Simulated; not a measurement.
# Ni2B2F6, a composed functional: a self-consistent calculation at fixed positions

Program: an electronic-structure code (development build), plane waves with its own PAW datasets. The cell is a known structure type with other elements put in, at an estimated volume. It was generated, and needn't be a real material.

## Input

Lengths are in Å, energies in eV and positions fractional. Keys for the starting density, mixing and convergence are left out.

```yaml
crystal:
  lattice:
    - [4.57422642, 0.0, 0.0]
    - [-2.28711272, 3.96140191, 0.0]
    - [-2.28711272, 1.32046763, 4.69501219]
  atoms:
    - { symbol: Ni, position: [0.0, 0.0, 0.0] }
    - { symbol: Ni, position: [0.5, 0.5, 0.5] }
    - { symbol: B, position: [0.25, 0.75, 0.75] }
    - { symbol: B, position: [0.75, 0.25, 0.25] }
    - { symbol: F, position: [0.94095, 0.75, 0.75] }
    - { symbol: F, position: [0.25, 0.44095, 0.75] }
    - { symbol: F, position: [0.55905, 0.05905, 0.75] }
    - { symbol: F, position: [0.05905, 0.25, 0.25] }
    - { symbol: F, position: [0.75, 0.55905, 0.25] }
    - { symbol: F, position: [0.44095, 0.94095, 0.25] }
kpoints:
  mp_grid: { grid: [5, 5, 4], shift: [0.0, 0.0, 0.5] }
magnetization:
  spin_polarized: false
scf:
  occupations: { method: fermi_dirac }
  lower_state_search: "off"
hamiltonian:
  pseudopotentials: { kind: paw }
  xc:
    exchange: { pbe: { weight: 1.0, kappa: 0.813, mu: 0.2521 } }
    correlation: lyp
total_charge: -2
basis:
  ecutwfc: 420
```

## Result

- Free energy: -16855.4956 eV per cell, -1685.5496 eV per atom (its zero depends on the PAW datasets)
- Energy extrapolated to zero smearing: -16855.3876 eV per cell
- Valence electrons: 86
- k-points at the start of the run: 30
- Spin: not polarised

Electrons near each atom are the smooth valence density's integral over a sphere (radii in Å: Ni 1.38, B 1.15, F 0.96). The spheres may overlap, only waves up to 11 Å⁻¹ are summed, and the values aren't ionic charges.

| Atom | Electrons |
|---|---|
| Ni 1 | 18.58 |
| Ni 2 | 18.58 |
| B 3 | 5.22 |
| B 4 | 5.22 |
| F 5 | 6.95 |
| F 6 | 6.95 |
| F 7 | 6.95 |
| F 8 | 6.95 |
| F 9 | 6.95 |
| F 10 | 6.95 |

Long-wave Fourier components of the smooth valence density, as its integral over the cell times exp(-iG·r), in electrons:

| h k l | d, Å | Re | Im |
|---|---|---|---|
| 1 0 -1 | 3.453 | 22.9 | 0.00 |
| 1 -1 0 | 3.453 | 22.9 | 0.00 |
| 0 1 1 | 3.453 | 22.9 | 0.00 |
| 0 1 -1 | 2.632 | 30.5 | 0.00 |
| 1 0 1 | 2.632 | 30.5 | 0.00 |
| 1 -1 -2 | 2.632 | 30.5 | 0.00 |
| 0 0 2 | 2.348 | -4.58 | 0.00 |
| 1 -2 -1 | 2.287 | 12.3 | 0.00 |
| 1 1 0 | 2.287 | 12.3 | 0.00 |
| 2 -1 -1 | 2.287 | 12.3 | 0.00 |
| 1 1 -1 | 2.056 | 20.9 | 0.00 |
| 1 -2 0 | 2.056 | -20.9 | 0.00 |
| 1 -2 -2 | 2.056 | 20.9 | 0.00 |
| 2 -1 0 | 2.056 | 20.9 | 0.00 |

This state isn't known to be the ground state.
